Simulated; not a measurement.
# B2Fe4, r2SCAN: a self-consistent calculation at fixed positions

Program: an electronic-structure code (development build), plane waves with its own PAW datasets. The cell matches entry 1511153 of the Crystallography Open Database, at 1.037 times its volume per atom.

## Input

Lengths are in Å, energies in eV and positions fractional. Keys for the starting density, mixing and convergence are left out.

```yaml
crystal:
  lattice:
    - [-2.58592184, 2.58592184, 2.15063259]
    - [2.58592184, -2.58592184, 2.15063259]
    - [2.58592184, 2.58592184, -2.15063259]
  atoms:
    - { symbol: B, position: [0.25, 0.25, 0.0] }
    - { symbol: B, position: [0.75, 0.75, 0.0] }
    - { symbol: Fe, position: [0.6661, 0.1661, 0.8322] }
    - { symbol: Fe, position: [0.1661, 0.3339, 0.5] }
    - { symbol: Fe, position: [0.3339, 0.8339, 0.1678] }
    - { symbol: Fe, position: [0.8339, 0.6661, 0.5] }
kpoints:
  mp_grid: { grid: [5, 5, 5], shift: [0.5, 0.5, 0.5] }
magnetization:
  spin_polarized: false
scf:
  occupations: { method: gaussian, width: 0.0755 }
  lower_state_search: "off"
hamiltonian:
  pseudopotentials: { kind: paw }
  xc: r2scan
basis:
  ecutwfc: 500
```

## Result

- Free energy: -18254.7858 eV per cell, -3042.4643 eV per atom (its zero depends on the PAW datasets)
- Energy extrapolated to zero smearing: -18254.7660 eV per cell
- Valence electrons: 70
- k-points at the start of the run: 18
- Spin: not polarised

Electrons near each atom are the smooth valence density's integral over a sphere (radii in Å: B 1.15, Fe 1.40). The spheres may overlap, only waves up to 11 Å⁻¹ are summed, and the values aren't ionic charges.

| Atom | Electrons |
|---|---|
| B 1 | 3.00 |
| B 2 | 3.00 |
| Fe 3 | 16.18 |
| Fe 4 | 16.18 |
| Fe 5 | 16.18 |
| Fe 6 | 16.18 |

Long-wave Fourier components of the smooth valence density, as its integral over the cell times exp(-iG·r), in electrons:

| h k l | d, Å | Re | Im |
|---|---|---|---|
| 0 0 1 | 3.657 | -9.31 | 0.00 |
| 1 -1 0 | 3.657 | -9.31 | 0.00 |
| 1 -1 1 | 2.586 | -18.6 | 0.00 |
| 1 -1 -1 | 2.586 | -18.6 | 0.00 |
| 1 1 -1 | 2.151 | 34.5 | 0.00 |
| 0 1 1 | 2.037 | 25.6 | 0.00 |
| 0 1 -2 | 2.037 | -25.6 | 0.00 |
| 1 0 1 | 2.037 | -25.6 | 0.00 |
| 1 0 -2 | 2.037 | 25.6 | 0.00 |
| 1 -2 0 | 2.037 | -25.6 | 0.00 |
| 1 -2 1 | 2.037 | 25.6 | 0.00 |
| 2 -1 0 | 2.037 | 25.6 | 0.00 |
| 2 -1 -1 | 2.037 | -25.6 | 0.00 |
| 0 2 -1 | 1.854 | -8.46 | 0.00 |

This state isn't known to be the ground state.
